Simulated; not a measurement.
# Al2Lu, a composed functional: a self-consistent calculation at fixed positions

Program: an electronic-structure code (development build), plane waves with its own PAW datasets. The cell is a known structure type with other elements put in, at an estimated volume, with no exact symmetry. It was generated, and needn't be a real material.

## Input

Lengths are in Å, energies in eV and positions fractional. Keys for the starting density, mixing and convergence are left out.

```yaml
crystal:
  lattice:
    - [4.30945586, 0.02995199, 0.03424296]
    - [-2.12878838, 3.74548077, -0.00289926]
    - [0.03247985, 0.01557651, 4.10289289]
  atoms:
    - { symbol: Al, position: [0.3139, 0.695272, 0.440468] }
    - { symbol: Al, position: [0.691428, 0.39746, 0.448842] }
    - { symbol: Lu, position: [0.982088, 0.952802, 0.037508] }
kpoints:
  mp_grid: { grid: [5, 5, 5], shift: [0.5, 0.0, 0.5] }
magnetization:
  spin_polarized: false
scf:
  occupations: { method: fermi_dirac }
  lower_state_search: "off"
hamiltonian:
  pseudopotentials: { kind: paw }
  xc: { exchange: { slater: 0.18, rpw86: 0.82 }, correlation: pbe }
basis:
  ecutwfc: 420
```

## Result

- Free energy: -15811.2089 eV per cell, -5270.4030 eV per atom (its zero depends on the PAW datasets)
- Energy extrapolated to zero smearing: -15811.1799 eV per cell
- Valence electrons: 31
- k-points at the start of the run: 63
- Spin: not polarised

Electrons near each atom are the smooth valence density's integral over a sphere (radii in Å: Al 1.40, Lu 1.40). The spheres may overlap, only waves up to 11 Å⁻¹ are summed, and the values aren't ionic charges.

| Atom | Electrons |
|---|---|
| Al 1 | 2.30 |
| Al 2 | 2.31 |
| Lu 3 | 22.87 |

Long-wave Fourier components of the smooth valence density, as its integral over the cell times exp(-iG·r), in electrons:

| h k l | d, Å | Re | Im |
|---|---|---|---|
| 0 0 1 | 4.102 | 17.0 | -5.61 |
| 1 0 0 | 3.761 | 18.3 | 2.19 |
| 0 1 0 | 3.760 | 17.1 | 6.04 |
| 1 -1 0 | 3.717 | 17.7 | -3.84 |
| 1 0 1 | 2.797 | 16.5 | -1.94 |
| 0 1 1 | 2.782 | 16.8 | 1.01 |
| 1 -1 1 | 2.768 | 15.1 | -6.39 |
| 0 1 -1 | 2.762 | 14.2 | 7.96 |
| 1 0 -1 | 2.748 | 15.4 | 5.43 |
| 1 -1 -1 | 2.741 | 16.5 | 0.81 |
| 1 1 0 | 2.180 | 12.3 | 5.47 |
| 2 -1 0 | 2.154 | 13.2 | -1.03 |
| 1 -2 0 | 2.154 | 11.8 | -6.31 |
| 0 0 2 | 2.051 | 11.3 | -5.87 |

This state isn't known to be the ground state.
